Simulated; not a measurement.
# Sr4Cd2Ge4, r2SCAN with spin-orbit coupling: a self-consistent calculation at fixed positions

Program: an electronic-structure code (development build), plane waves with its own PAW datasets. The cell is a known structure type with other elements put in, at an estimated volume. It was generated, and needn't be a real material.

## Input

Lengths are in Å, energies in eV and positions fractional. Keys for the starting density, mixing and convergence are left out.

```yaml
crystal:
  lattice:
    - [4.392618, 0.0, 0.0]
    - [2.196309, -8.350707, 0.0]
    - [0.0, 0.0, -7.497555]
  atoms:
    - { symbol: Sr, position: [0.29708, 0.40584, 0.39476] }
    - { symbol: Sr, position: [0.70292, 0.59416, 0.89476] }
    - { symbol: Sr, position: [0.46603, 0.06794, 0.73448] }
    - { symbol: Sr, position: [0.53397, 0.93206, 0.23448] }
    - { symbol: Cd, position: [0.09575, 0.8085, 0.57788] }
    - { symbol: Cd, position: [0.90425, 0.1915, 0.07788] }
    - { symbol: Ge, position: [0.06294, 0.87412, 0.94128] }
    - { symbol: Ge, position: [0.93706, 0.12588, 0.44128] }
    - { symbol: Ge, position: [0.32509, 0.34982, 0.98596] }
    - { symbol: Ge, position: [0.67491, 0.65018, 0.48596] }
kpoints:
  mp_grid: { grid: [4, 2, 3], shift: [0.0, 0.0, 0.5] }
magnetization:
  noncollinear: true
  spin_orbit: true
scf:
  occupations: { method: fermi_dirac }
hamiltonian:
  pseudopotentials: { kind: paw_fr }
  xc: r2scan
basis:
  ecutwfc: 500
```

## Result

- Free energy: -47927.9627 eV per cell, -4792.7963 eV per atom (its zero depends on the PAW datasets)
- Energy extrapolated to zero smearing: -47927.8293 eV per cell
- Valence electrons: 136
- k-points at the start of the run: 12
- Spin: spinor wavefunctions, with every site's spin moment under 0.01 μB

Electrons near each atom are the smooth valence density's integral over a sphere (radii in Å: Sr 1.40, Cd 1.40, Ge 1.40). The spheres may overlap, only waves up to 11 Å⁻¹ are summed, and the values aren't ionic charges.

| Atom | Electrons |
|---|---|
| Sr 1 | 8.06 |
| Sr 2 | 8.06 |
| Sr 3 | 8.13 |
| Sr 4 | 8.13 |
| Cd 5 | 18.88 |
| Cd 6 | 18.88 |
| Ge 7 | 12.92 |
| Ge 8 | 12.92 |
| Ge 9 | 12.96 |
| Ge 10 | 12.96 |

Long-wave Fourier components of the smooth valence density, as its integral over the cell times exp(-iG·r), in electrons:

| h k l | d, Å | Re | Im |
|---|---|---|---|
| 0 1 0 | 8.351 | 18.1 | 0.00 |
| 0 1 1 | 5.579 | -19.0 | -25.2 |
| 0 1 -1 | 5.579 | 19.0 | -25.2 |
| 1 0 0 | 4.248 | 21.1 | 0.00 |
| 1 1 0 | 4.248 | 21.1 | 0.00 |
| 0 2 0 | 4.175 | -18.0 | 0.00 |
| 0 0 2 | 3.749 | 46.2 | 2.17 |
| 1 0 1 | 3.696 | 8.43 | -3.06 |
| 1 0 -1 | 3.696 | -8.43 | -3.06 |
| 1 1 1 | 3.696 | -8.44 | 3.05 |
| 1 1 -1 | 3.696 | 8.44 | 3.05 |
| 0 2 1 | 3.648 | -4.24 | 15.3 |
| 0 2 -1 | 3.648 | 4.24 | 15.3 |
| 1 2 0 | 3.448 | 21.4 | 0.00 |

A later search on this cell and these settings reached a state 1.5 meV per atom lower, so the state above isn't the ground state.
